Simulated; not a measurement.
# Ir4Sr2, PBE: a self-consistent calculation at fixed positions

Program: an electronic-structure code (development build), plane waves with its own PAW datasets. The cell is strained, with displaced atoms. It was generated, and needn't be a real material.

## Input

Lengths are in Å, energies in eV and positions fractional. Keys for the starting density, mixing and convergence are left out.

```yaml
crystal:
  lattice:
    - [0.032657, 3.827816, 3.952978]
    - [3.961001, -0.037579, 4.023215]
    - [3.923351, 3.860401, 7.2e-05]
  atoms:
    - { symbol: Ir, position: [0.62293, 0.630982, 0.627835] }
    - { symbol: Ir, position: [0.132024, 0.622464, 0.624123] }
    - { symbol: Ir, position: [0.624564, 0.615173, 0.122189] }
    - { symbol: Ir, position: [0.611681, 0.130235, 0.631568] }
    - { symbol: Sr, position: [0.001867, 0.006913, 0.996605] }
    - { symbol: Sr, position: [0.237649, 0.258581, 0.268797] }
kpoints:
  mp_grid: { grid: [4, 4, 4], shift: [0.0, 0.5, 0.5] }
magnetization:
  spin_polarized: false
scf:
  occupations: { method: fermi_dirac }
  lower_state_search: "off"
hamiltonian:
  pseudopotentials: { kind: paw }
  xc: pbe
basis:
  ecutwfc: 420
```

## Result

- Free energy: -54831.1888 eV per cell, -9138.5315 eV per atom (its zero depends on the PAW datasets)
- Energy extrapolated to zero smearing: -54831.0825 eV per cell
- Valence electrons: 88
- k-points at the start of the run: 32
- Spin: not polarised

Electrons near each atom are the smooth valence density's integral over a sphere (radii in Å: Ir 1.40, Sr 1.40). The spheres may overlap, only waves up to 11 Å⁻¹ are summed, and the values aren't ionic charges.

| Atom | Electrons |
|---|---|
| Ir 1 | 15.89 |
| Ir 2 | 15.90 |
| Ir 3 | 15.89 |
| Ir 4 | 15.88 |
| Sr 5 | 8.18 |
| Sr 6 | 8.19 |

Long-wave Fourier components of the smooth valence density, as its integral over the cell times exp(-iG·r), in electrons:

| h k l | d, Å | Re | Im |
|---|---|---|---|
| 0 1 0 | 4.587 | -13.1 | 11.0 |
| 0 0 1 | 4.530 | -12.1 | 12.8 |
| 1 1 1 | 4.529 | -10.3 | -13.3 |
| 1 0 0 | 4.480 | -12.7 | 10.5 |
| 1 1 0 | 3.987 | 0.20 | -0.48 |
| 0 1 1 | 3.925 | -0.39 | 0.88 |
| 1 0 1 | 3.862 | 0.69 | 0.29 |
| 1 2 1 | 2.822 | 8.24 | 1.29 |
| 0 1 -1 | 2.799 | 8.27 | -0.56 |
| 1 0 -1 | 2.773 | 8.03 | 2.70 |
| 1 -1 0 | 2.755 | 8.09 | 0.09 |
| 1 1 2 | 2.752 | 8.04 | -1.71 |
| 2 1 1 | 2.750 | 8.02 | 2.25 |
| 1 2 0 | 2.418 | 13.9 | 14.5 |

This state isn't known to be the ground state.
